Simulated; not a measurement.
# Mn2O6Bi2, PBE +U: a self-consistent calculation at fixed positions

Program: an electronic-structure code (development build), plane waves with its own PAW datasets. The cell is a known structure type with other elements put in, at an estimated volume. It was generated, and needn't be a real material.

## Input

Lengths are in Å, energies in eV and positions fractional. Keys for the starting density, mixing and convergence are left out.

```yaml
crystal:
  lattice:
    - [3.94764771, 0.0, 0.0]
    - [0.0, 3.94764771, 0.0]
    - [0.0, 0.0, 7.89529543]
  atoms:
    - { symbol: Mn, position: [0.0, 0.0, 0.0], spin: 4.0 }
    - { symbol: Mn, position: [0.0, 0.0, 0.5], spin: 4.0 }
    - { symbol: O, position: [0.5, 0.0, 0.0] }
    - { symbol: O, position: [0.5, 0.0, 0.5] }
    - { symbol: O, position: [0.0, 0.5, 0.0] }
    - { symbol: O, position: [0.0, 0.5, 0.5] }
    - { symbol: O, position: [0.0, 0.0, 0.25] }
    - { symbol: O, position: [0.0, 0.0, 0.75] }
    - { symbol: Bi, position: [0.5, 0.5, 0.25] }
    - { symbol: Bi, position: [0.5, 0.5, 0.75] }
kpoints:
  mp_grid: { grid: [5, 5, 3], shift: [0.0, 0.0, 0.5] }
magnetization:
  spin_polarized: true
scf:
  occupations: { method: fermi_dirac, width: 0.0402 }
hamiltonian:
  pseudopotentials: { kind: paw }
  xc: pbe
  hubbard:
    projectors: all-electron-ortho-atomic
    sites: [{ species: Mn, l: d, u_eff: 3.2 }]
basis:
  ecutwfc: 420
```

## Result

- Free energy: -35990.0277 eV per cell, -3599.0028 eV per atom (its zero depends on the PAW datasets)
- Energy extrapolated to zero smearing: -35990.0227 eV per cell
- Valence electrons: 96
- k-points at the start of the run: 12
- Spin: collinear
- Total spin moment of the cell: about 7.9 μB

Electrons near each atom are the smooth valence density's integral over a sphere (radii in Å: Mn 1.40, O 0.95, Bi 1.40). The spheres may overlap, only waves up to 11 Å⁻¹ are summed, and the values aren't ionic charges. The spin moments are the program's own, from other spheres that don't overlap.

| Atom | Electrons | Spin moment, μB |
|---|---|---|
| Mn 1 | 15.18 | 3.42 |
| Mn 2 | 15.18 | 3.42 |
| O 3 | 5.64 | -0.02 |
| O 4 | 5.64 | -0.02 |
| O 5 | 5.64 | -0.02 |
| O 6 | 5.64 | -0.02 |
| O 7 | 5.64 | -0.03 |
| O 8 | 5.64 | -0.03 |
| Bi 9 | 12.35 | 0.03 |
| Bi 10 | 12.35 | 0.03 |

Long-wave Fourier components of the smooth valence density, as the integral over the cell of the density times exp(-iG·r), in electrons:

| h k l | d, Å | Re | Im |
|---|---|---|---|
| 0 0 2 | 3.948 | 14.1 | 0.00 |
| 0 1 0 | 3.948 | 14.1 | 0.00 |
| 1 0 0 | 3.948 | 14.1 | 0.00 |
| 0 1 2 | 2.791 | 25.4 | 0.00 |
| 0 1 -2 | 2.791 | 25.4 | 0.00 |
| 1 0 2 | 2.791 | 25.4 | 0.00 |
| 1 0 -2 | 2.791 | 25.4 | 0.00 |
| 1 1 0 | 2.791 | 25.4 | 0.00 |
| 1 -1 0 | 2.791 | 25.4 | 0.00 |
| 1 1 2 | 2.279 | -15.4 | 0.00 |
| 1 1 -2 | 2.279 | -15.4 | 0.00 |
| 1 -1 2 | 2.279 | -15.4 | 0.00 |
| 1 -1 -2 | 2.279 | -15.4 | 0.00 |
| 0 0 4 | 1.974 | 41.2 | 0.00 |

This state isn't known to be the ground state.
